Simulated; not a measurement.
# Y2Pt4, r2SCAN with spin-orbit coupling: a self-consistent calculation at fixed positions

Program: an electronic-structure code (development build), plane waves with its own PAW datasets. The cell is a known structure type with other elements put in, then strained and with its atoms displaced. It was generated, and needn't be a real material.

## Input

Lengths are in Å, energies in eV and positions fractional. Keys for the starting density, mixing and convergence are left out.

```yaml
crystal:
  lattice:
    - [-0.001533, 3.902346, 3.886487]
    - [3.845265, -0.030176, 3.91513]
    - [3.707585, 3.793308, 0.107504]
  atoms:
    - { symbol: "Y", position: [0.999947, 0.010872, 0.020231] }
    - { symbol: "Y", position: [0.236144, 0.257807, 0.250215] }
    - { symbol: Pt, position: [0.625045, 0.627837, 0.618867] }
    - { symbol: Pt, position: [0.16131, 0.595199, 0.60811] }
    - { symbol: Pt, position: [0.641873, 0.620089, 0.124722] }
    - { symbol: Pt, position: [0.629418, 0.129898, 0.608606] }
kpoints:
  mp_grid: { grid: [4, 4, 4], shift: [0.0, 0.5, 0.0] }
magnetization:
  noncollinear: true
  spin_orbit: true
scf:
  occupations: { method: fermi_dirac }
hamiltonian:
  pseudopotentials: { kind: paw_fr }
  xc: r2scan
basis:
  ecutwfc: 500
```

## Result

- Free energy: -57764.3426 eV per cell, -9627.3904 eV per atom (its zero depends on the PAW datasets)
- Energy extrapolated to zero smearing: -57764.2946 eV per cell
- Valence electrons: 94
- k-points at the start of the run: 32
- Spin: spinor wavefunctions, with every site's spin moment under 0.01 μB

Electrons near each atom are the smooth valence density's integral over a sphere (radii in Å: Y 1.40, Pt 1.40). The spheres may overlap, only waves up to 11 Å⁻¹ are summed, and the values aren't ionic charges.

| Atom | Electrons |
|---|---|
| Y 1 | 8.87 |
| Y 2 | 8.86 |
| Pt 3 | 17.15 |
| Pt 4 | 17.19 |
| Pt 5 | 17.22 |
| Pt 6 | 17.17 |

Long-wave Fourier components of the smooth valence density, as its integral over the cell times exp(-iG·r), in electrons:

| h k l | d, Å | Re | Im |
|---|---|---|---|
| 0 1 0 | 4.497 | -15.2 | 9.66 |
| 1 0 0 | 4.450 | -13.1 | 12.0 |
| 1 1 1 | 4.448 | -12.8 | -14.2 |
| 0 0 1 | 4.284 | -14.8 | 9.00 |
| 1 0 1 | 3.860 | 4.44 | -1.56 |
| 1 1 0 | 3.845 | 0.04 | -0.70 |
| 0 1 1 | 3.773 | 2.53 | -0.44 |
| 2 1 1 | 2.754 | 9.08 | -0.56 |
| 1 -1 0 | 2.750 | 9.95 | 3.80 |
| 1 2 1 | 2.743 | 8.71 | 0.60 |
| 0 1 -1 | 2.695 | 9.01 | 1.32 |
| 1 1 2 | 2.650 | 8.31 | 1.90 |
| 1 0 -1 | 2.646 | 9.18 | 3.53 |
| 2 0 1 | 2.352 | 14.8 | 14.4 |

This state isn't known to be the ground state.
